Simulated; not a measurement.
# B2Ni4, PBEsol with spin-orbit coupling: a self-consistent calculation at fixed positions

Program: an electronic-structure code (development build), plane waves with its own PAW datasets. The cell is a known structure type with other elements put in, at an estimated volume. It was generated, and needn't be a real material.

## Input

Lengths are in Å, energies in eV and positions fractional. Keys for the starting density, mixing and convergence are left out.

```yaml
crystal:
  lattice:
    - [3.52157058, 0.0, 0.0]
    - [-1.76078478, 3.04977189, 0.0]
    - [0.0, 0.0, 4.52575009]
  atoms:
    - { symbol: B, position: [0.3333, 0.6667, 0.75] }
    - { symbol: B, position: [0.6666, 0.3333, 0.25] }
    - { symbol: Ni, position: [0.0, 0.0, 0.0], spin: 2, spin_axis: [0.0, 0.0, 1.0] }
    - { symbol: Ni, position: [0.0, 0.0, 0.5], spin: 2, spin_axis: [0.0, 0.0, 1.0] }
    - { symbol: Ni, position: [0.3333, 0.6667, 0.25], spin: 2, spin_axis: [0.0, 0.0, 1.0] }
    - { symbol: Ni, position: [0.6666, 0.3333, 0.75], spin: 2, spin_axis: [0.0, 0.0, 1.0] }
kpoints:
  mp_grid: { grid: [6, 6, 4], shift: [0.0, 0.0, 0.5] }
magnetization:
  noncollinear: true
  spin_orbit: true
scf:
  occupations: { method: fermi_dirac }
hamiltonian:
  pseudopotentials: { kind: paw_fr }
  xc: pbesol
basis:
  ecutwfc: 420
```

## Result

- Free energy: -23526.9160 eV per cell, -3921.1527 eV per atom (its zero depends on the PAW datasets)
- Energy extrapolated to zero smearing: -23526.8745 eV per cell
- Valence electrons: 78
- k-points at the start of the run: 42
- Spin: spinor wavefunctions, with every site's spin moment under 0.01 μB

Electrons near each atom are the smooth valence density's integral over a sphere (radii in Å: B 1.15, Ni 1.38). The spheres may overlap, only waves up to 11 Å⁻¹ are summed, and the values aren't ionic charges.

| Atom | Electrons |
|---|---|
| B 1 | 3.03 |
| B 2 | 3.03 |
| Ni 3 | 18.65 |
| Ni 4 | 18.65 |
| Ni 5 | 18.77 |
| Ni 6 | 18.77 |

Long-wave Fourier components of the smooth valence density, as the integral over the cell of the density times exp(-iG·r), in electrons:

| h k l | d, Å | Re | Im |
|---|---|---|---|
| 0 1 0 | 3.050 | 12.4 | 0.00 |
| 1 0 0 | 3.050 | 12.4 | 0.00 |
| 1 -1 0 | 3.050 | 12.4 | 0.00 |
| 0 1 1 | 2.529 | 19.8 | 0.00 |
| 0 1 -1 | 2.529 | -19.8 | 0.00 |
| 1 0 1 | 2.529 | -19.8 | -0.01 |
| 1 0 -1 | 2.529 | 19.8 | 0.01 |
| 1 -1 1 | 2.529 | 19.8 | 0.01 |
| 1 -1 -1 | 2.529 | -19.8 | -0.01 |
| 0 0 2 | 2.263 | -1.50 | 0.00 |
| 0 1 2 | 1.817 | 29.0 | 0.00 |
| 0 1 -2 | 1.817 | 29.0 | 0.00 |
| 1 0 2 | 1.817 | 29.0 | 0.00 |
| 1 0 -2 | 1.817 | 29.0 | 0.00 |

This state isn't known to be the ground state.
